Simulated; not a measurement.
# K2CdSe2O6, PBE: a self-consistent calculation at fixed positions

Program: an electronic-structure code (development build), plane waves with its own PAW datasets. The cell is disordered. It was generated, and needn't be a real material.

## Input

Lengths are in Å, energies in eV and positions fractional. Keys for the starting density, mixing and convergence are left out.

```yaml
crystal:
  lattice:
    - [6.081184, -0.042058, 0.653062]
    - [-0.21788, 5.335903, 0.431191]
    - [-0.543348, -0.539993, 6.186795]
  atoms:
    - { symbol: K, position: [0.736818, 0.471666, 0.422429] }
    - { symbol: K, position: [0.011156, 0.17603, 0.88566] }
    - { symbol: Cd, position: [0.197559, 0.739203, 0.214345] }
    - { symbol: Se, position: [0.470623, 0.963932, 0.518247] }
    - { symbol: Se, position: [0.357433, 0.625207, 0.803898] }
    - { symbol: O, position: [0.555684, 0.952401, 0.159696] }
    - { symbol: O, position: [0.266193, 0.430008, 0.490298] }
    - { symbol: O, position: [0.84458, 0.962044, 0.275648] }
    - { symbol: O, position: [0.902216, 0.673268, 0.958204] }
    - { symbol: O, position: [0.641995, 0.468239, 0.979244] }
    - { symbol: O, position: [0.453537, 0.031825, 0.880049] }
kpoints:
  mp_grid: { grid: [3, 4, 3], shift: [0.0, 0.5, 0.0] }
magnetization:
  spin_polarized: false
scf:
  occupations: { method: fermi_dirac }
  lower_state_search: "off"
hamiltonian:
  pseudopotentials: { kind: paw }
  xc: pbe
basis:
  ecutwfc: 420
```

## Result

- Free energy: -25657.3707 eV per cell, -2332.4882 eV per atom (its zero depends on the PAW datasets)
- Energy extrapolated to zero smearing: -25657.2718 eV per cell
- Valence electrons: 106
- k-points at the start of the run: 18
- Spin: not polarised

Electrons near each atom are the smooth valence density's integral over a sphere (radii in Å: K 1.40, Cd 1.40, Se 1.40, O 0.95). The spheres may overlap, only waves up to 11 Å⁻¹ are summed, and the values aren't ionic charges.

| Atom | Electrons |
|---|---|
| K 1 | 7.85 |
| K 2 | 7.86 |
| Cd 3 | 18.55 |
| Se 4 | 14.71 |
| Se 5 | 14.64 |
| O 6 | 5.28 |
| O 7 | 5.38 |
| O 8 | 5.31 |
| O 9 | 5.30 |
| O 10 | 5.28 |
| O 11 | 5.35 |

Long-wave Fourier components of the smooth valence density, as its integral over the cell times exp(-iG·r), in electrons:

| h k l | d, Å | Re | Im |
|---|---|---|---|
| 0 0 1 | 6.233 | 5.02 | -5.51 |
| 1 0 0 | 6.111 | -17.2 | -16.6 |
| 0 1 0 | 5.354 | 1.74 | 25.6 |
| 1 0 1 | 4.407 | 14.8 | -10.2 |
| 1 0 -1 | 4.321 | 7.83 | 12.0 |
| 1 -1 0 | 4.106 | -25.6 | 7.03 |
| 0 1 -1 | 4.065 | -16.6 | 13.4 |
| 0 1 1 | 4.057 | 6.84 | -1.85 |
| 1 1 0 | 3.952 | 8.65 | -0.79 |
| 1 -1 1 | 3.453 | -6.08 | 8.00 |
| 1 -1 -1 | 3.406 | 16.5 | -12.7 |
| 1 1 1 | 3.355 | 23.1 | -3.28 |
| 1 1 -1 | 3.321 | 2.00 | 5.15 |
| 0 0 2 | 3.116 | 0.37 | 13.8 |

This state isn't known to be the ground state.
